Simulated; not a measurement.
# Ni4Si4Ta2, PBE0: a self-consistent calculation at fixed positions

Program: an electronic-structure code (development build), plane waves with its own PAW datasets. The cell is a known structure type with other elements put in, at an estimated volume. It was generated, and needn't be a real material.

## Input

Lengths are in Å, energies in eV and positions fractional. Keys for the starting density, mixing and convergence are left out.

```yaml
crystal:
  lattice:
    - [2.981721, 2.454186, 0.0]
    - [2.981721, -2.454186, 0.0]
    - [0.0, 0.0, -10.394739]
  atoms:
    - { symbol: Ni, position: [0.2038, 0.2038, 0.0] }
    - { symbol: Ni, position: [0.7962, 0.7962, 0.5] }
    - { symbol: Ni, position: [0.7962, 0.7962, 0.0] }
    - { symbol: Ni, position: [0.2038, 0.2038, 0.5] }
    - { symbol: Si, position: [0.3117, 0.6883, 0.432] }
    - { symbol: Si, position: [0.6883, 0.3117, 0.932] }
    - { symbol: Si, position: [0.6883, 0.3117, 0.568] }
    - { symbol: Si, position: [0.3117, 0.6883, 0.068] }
    - { symbol: Ta, position: [0.2027, 0.7973, 0.75] }
    - { symbol: Ta, position: [0.7973, 0.2027, 0.25] }
kpoints:
  mp_grid: { grid: [3, 3, 1], shift: [0, 0, 0] }
magnetization:
  spin_polarized: false
scf:
  occupations: { method: fermi_dirac }
hamiltonian:
  pseudopotentials: { kind: paw }
  xc: pbe0
basis:
  ecutwfc: 420
```

## Result

The hybrid ran on the mesh above. Its free energy and density were then corrected to a 5×5×2 mesh, by adding the change that a PBE run showed between the two meshes.

- Free energy: -45753.9043 eV per cell, -4575.3904 eV per atom (its zero depends on the PAW datasets)
- Valence electrons: 114
- k-points at the start of the run: 4
- Spin: not polarised

Electrons near each atom are the smooth valence density's integral over a sphere (radii in Å: Ni 1.38, Si 1.40, Ta 1.40). The spheres may overlap, only waves up to 11 Å⁻¹ are summed, and the values aren't ionic charges.

| Atom | Electrons |
|---|---|
| Ni 1 | 18.78 |
| Ni 2 | 18.78 |
| Ni 3 | 18.78 |
| Ni 4 | 18.78 |
| Si 5 | 4.45 |
| Si 6 | 4.45 |
| Si 7 | 4.45 |
| Si 8 | 4.45 |
| Ta 9 | 10.54 |
| Ta 10 | 10.54 |

Long-wave Fourier components of the smooth valence density, as its integral over the cell times exp(-iG·r), in electrons:

| h k l | d, Å | Re | Im |
|---|---|---|---|
| 0 0 2 | 5.197 | 52.2 | 0.00 |
| 0 1 0 | 3.790 | 19.3 | 0.00 |
| 1 0 0 | 3.790 | 19.3 | 0.00 |
| 0 1 1 | 3.561 | -12.1 | 0.00 |
| 0 1 -1 | 3.561 | 12.1 | 0.00 |
| 1 0 1 | 3.561 | 12.1 | 0.00 |
| 1 0 -1 | 3.561 | -12.1 | 0.00 |
| 0 1 2 | 3.062 | 10.9 | 0.00 |
| 0 1 -2 | 3.062 | 10.9 | 0.00 |
| 1 0 2 | 3.062 | 10.9 | 0.00 |
| 1 0 -2 | 3.062 | 10.9 | 0.00 |
| 1 1 0 | 2.982 | -28.9 | 0.00 |
| 0 0 4 | 2.599 | 61.1 | 0.00 |
| 1 1 2 | 2.586 | -51.1 | 0.00 |

This state isn't known to be the ground state.
